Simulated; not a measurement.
# Hg2CuHf, PBE: a self-consistent calculation at fixed positions

Program: an electronic-structure code (development build), plane waves with its own PAW datasets. The cell is strained, with displaced atoms. It was generated, and needn't be a real material.

## Input

Lengths are in Å, energies in eV and positions fractional. Keys for the starting density, mixing and convergence are left out.

```yaml
crystal:
  lattice:
    - [-0.029076, 3.481901, 3.536229]
    - [3.546367, -0.065544, 3.572697]
    - [3.454079, 3.426081, 0.026745]
  atoms:
    - { symbol: Hg, position: [0.988779, 0.926635, 0.165808] }
    - { symbol: Hg, position: [0.731913, 0.857369, 0.677481] }
    - { symbol: Cu, position: [0.53626, 0.51221, 0.552097] }
    - { symbol: Hf, position: [0.275327, 0.228295, 0.280561] }
kpoints:
  mp_grid: { grid: [5, 4, 5], shift: [0.5, 0.0, 0.5] }
magnetization:
  spin_polarized: false
scf:
  occupations: { method: fermi_dirac }
  lower_state_search: "off"
hamiltonian:
  pseudopotentials: { kind: paw }
  xc: pbe
basis:
  ecutwfc: 420
```

## Result

- Free energy: -49968.2951 eV per cell, -12492.0738 eV per atom (its zero depends on the PAW datasets)
- Energy extrapolated to zero smearing: -49968.2603 eV per cell
- Valence electrons: 85
- k-points at the start of the run: 51
- Spin: not polarised

Electrons near each atom are the smooth valence density's integral over a sphere (radii in Å: Hg 1.40, Cu 1.40, Hf 1.40). The spheres may overlap, only waves up to 11 Å⁻¹ are summed, and the values aren't ionic charges.

| Atom | Electrons |
|---|---|
| Hg 1 | 19.27 |
| Hg 2 | 19.18 |
| Cu 3 | 18.34 |
| Hf 4 | 23.71 |

Long-wave Fourier components of the smooth valence density, as its integral over the cell times exp(-iG·r), in electrons:

| h k l | d, Å | Re | Im |
|---|---|---|---|
| 0 1 0 | 4.132 | 9.84 | -0.19 |
| 1 0 0 | 4.076 | -5.60 | -0.17 |
| 1 1 1 | 4.030 | 2.84 | 6.87 |
| 0 0 1 | 3.990 | -18.2 | -14.0 |
| 1 1 0 | 3.541 | -3.94 | 10.4 |
| 0 1 1 | 3.513 | -6.61 | -9.76 |
| 1 0 1 | 3.485 | -8.42 | -20.7 |
| 1 -1 0 | 2.518 | 44.7 | -2.96 |
| 1 2 1 | 2.516 | 43.1 | -17.7 |
| 0 1 -1 | 2.487 | 32.0 | 9.07 |
| 2 1 1 | 2.481 | 42.2 | -19.8 |
| 1 0 -1 | 2.472 | 42.2 | 7.56 |
| 1 1 2 | 2.432 | 30.7 | -23.1 |
| 0 2 1 | 2.150 | -9.91 | 12.2 |

This state isn't known to be the ground state.
